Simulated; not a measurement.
# Ni2Si2La, a composed functional: a self-consistent calculation at fixed positions

Program: an electronic-structure code (development build), plane waves with its own PAW datasets. The cell is a known structure type with other elements put in, at an estimated volume. It was generated, and needn't be a real material.

## Input

Lengths are in Å, energies in eV and positions fractional. Keys for the starting density, mixing and convergence are left out.

```yaml
crystal:
  lattice:
    - [0.0, 4.086512, 0.0]
    - [4.086512, 0.0, 0.0]
    - [2.043256, 2.043256, -4.895105]
  atoms:
    - { symbol: Ni, position: [0.75, 0.25, 0.5] }
    - { symbol: Ni, position: [0.25, 0.75, 0.5] }
    - { symbol: Si, position: [0.375, 0.375, 0.25] }
    - { symbol: Si, position: [0.625, 0.625, 0.75] }
    - { symbol: La, position: [0.0, 0.0, 0.0] }
kpoints:
  mp_grid: { grid: [3, 3, 2], shift: [0, 0, 0] }
magnetization:
  spin_polarized: false
scf:
  occupations: { method: fermi_dirac, width: 0.0558 }
hamiltonian:
  pseudopotentials: { kind: paw }
  xc:
    exchange: pbe
    correlation: pbe
    exx: { coeff: 0.385, omega: 0.166 }
basis:
  ecutwfc: 420
```

## Result

The hybrid ran on the mesh above. Its free energy and density were then corrected to a 5×5×4 mesh, by adding the change that a PBE run showed between the two meshes.

- Free energy: -19207.2976 eV per cell, -3841.4595 eV per atom (its zero depends on the PAW datasets)
- Valence electrons: 55
- k-points at the start of the run: 8
- Spin: not polarised

Electrons near each atom are the smooth valence density's integral over a sphere (radii in Å: Ni 1.38, Si 1.40, La 1.40). The spheres may overlap, only waves up to 11 Å⁻¹ are summed, and the values aren't ionic charges.

| Atom | Electrons |
|---|---|
| Ni 1 | 17.92 |
| Ni 2 | 17.92 |
| Si 3 | 3.57 |
| Si 4 | 3.57 |
| La 5 | 8.24 |

Long-wave Fourier components of the smooth valence density, as its integral over the cell times exp(-iG·r), in electrons:

| h k l | d, Å | Re | Im |
|---|---|---|---|
| 0 0 1 | 4.895 | -25.0 | 0.00 |
| 0 1 0 | 3.771 | 3.01 | 0.00 |
| 0 1 1 | 3.771 | 3.01 | 0.00 |
| 1 0 0 | 3.771 | 3.01 | 0.00 |
| 1 0 1 | 3.771 | 3.01 | 0.00 |
| 1 1 1 | 2.890 | -21.4 | 0.00 |
| 1 -1 0 | 2.890 | -21.4 | 0.00 |
| 0 1 2 | 2.550 | 3.64 | 0.00 |
| 0 1 -1 | 2.550 | 3.66 | 0.00 |
| 1 0 2 | 2.550 | 3.64 | 0.00 |
| 1 0 -1 | 2.550 | 3.66 | 0.00 |
| 1 1 0 | 2.488 | 27.4 | 0.00 |
| 1 1 2 | 2.488 | 27.4 | 0.00 |
| 1 -1 1 | 2.488 | 27.4 | 0.00 |

This state isn't known to be the ground state.
